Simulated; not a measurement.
# NaO3Fe2, PBE +U: a self-consistent calculation at fixed positions

Program: an electronic-structure code (development build), plane waves with its own PAW datasets. The cell matches entry 1529899 of the Crystallography Open Database, at 0.987 times its volume per atom.

## Input

Lengths are in Å, energies in eV and positions fractional. Keys for the starting density, mixing and convergence are left out.

```yaml
crystal:
  lattice:
    - [3.03346063, 0.0, 0.0]
    - [-1.51673032, 2.62705456, 0.0]
    - [0.0, 0.0, 7.7434384]
  symmetry: { detect: false, time_reversal: true }
  atoms:
    - { symbol: Na, position: [0.0, 0.0, 0.5] }
    - { symbol: O, position: [0.33333, 0.66667, 0.665] }
    - { symbol: O, position: [0.66667, 0.33333, 0.335] }
    - { symbol: O, position: [0.0, 0.0, 0.0] }
    - { symbol: Fe, position: [0.33333, 0.66667, 0.1647], spin: 4.0 }
    - { symbol: Fe, position: [0.66667, 0.33333, 0.8353], spin: 4.0 }
kpoints:
  mp_grid: { grid: [7, 7, 3], shift: [0.0, 0.0, 0.5] }
magnetization:
  spin_polarized: true
scf:
  occupations: { method: fermi_dirac }
  lower_state_search: standard
hamiltonian:
  pseudopotentials: { kind: paw }
  xc: pbe
  hubbard:
    projectors: all-electron-ortho-atomic
    sites: [{ species: Fe, l: d, u_eff: 3.43 }]
total_charge: 2
basis:
  ecutwfc: 420
```

## Result

- Free energy: -12165.8967 eV per cell, -2027.6495 eV per atom (its zero depends on the PAW datasets)
- Energy extrapolated to zero smearing: -12165.8473 eV per cell
- Valence electrons: 57
- k-points at the start of the run: 74
- Spin: collinear
- Total spin moment of the cell: about 0.0 μB

Electrons near each atom are the smooth valence density's integral over a sphere (radii in Å: Na 1.40, O 0.95, Fe 1.40). The spheres may overlap, only waves up to 11 Å⁻¹ are summed, and the values aren't ionic charges. The spin moments are the program's own, from other spheres that don't overlap.

| Atom | Electrons | Spin moment, μB |
|---|---|---|
| Na 1 | 8.79 | 0.00 |
| O 2 | 5.39 | 0.04 |
| O 3 | 5.39 | -0.04 |
| O 4 | 5.59 | 0.00 |
| Fe 5 | 14.84 | 4.01 |
| Fe 6 | 14.84 | -4.01 |

Long-wave Fourier components of the smooth valence density, as its integral over the cell times exp(-iG·r), in electrons:

| h k l | d, Å | Re | Im |
|---|---|---|---|
| 0 0 1 | 7.743 | 6.51 | 0.00 |
| 0 0 2 | 3.872 | -4.35 | 0.00 |
| 0 1 0 | 2.627 | -3.86 | 0.00 |
| 1 -1 0 | 2.627 | -3.86 | 0.00 |
| 1 0 0 | 2.627 | -3.86 | 0.00 |
| 0 0 3 | 2.581 | -14.8 | 0.00 |
| 0 1 1 | 2.488 | 3.60 | 0.00 |
| 0 1 -1 | 2.488 | -14.5 | 0.00 |
| 1 -1 1 | 2.488 | 3.60 | 0.00 |
| 1 -1 -1 | 2.488 | -14.5 | 0.00 |
| 1 0 1 | 2.488 | -14.5 | 0.00 |
| 1 0 -1 | 2.488 | 3.60 | 0.00 |
| 0 1 2 | 2.174 | 33.4 | 0.00 |
| 0 1 -2 | 2.174 | -3.66 | 0.00 |

This state isn't known to be the ground state.
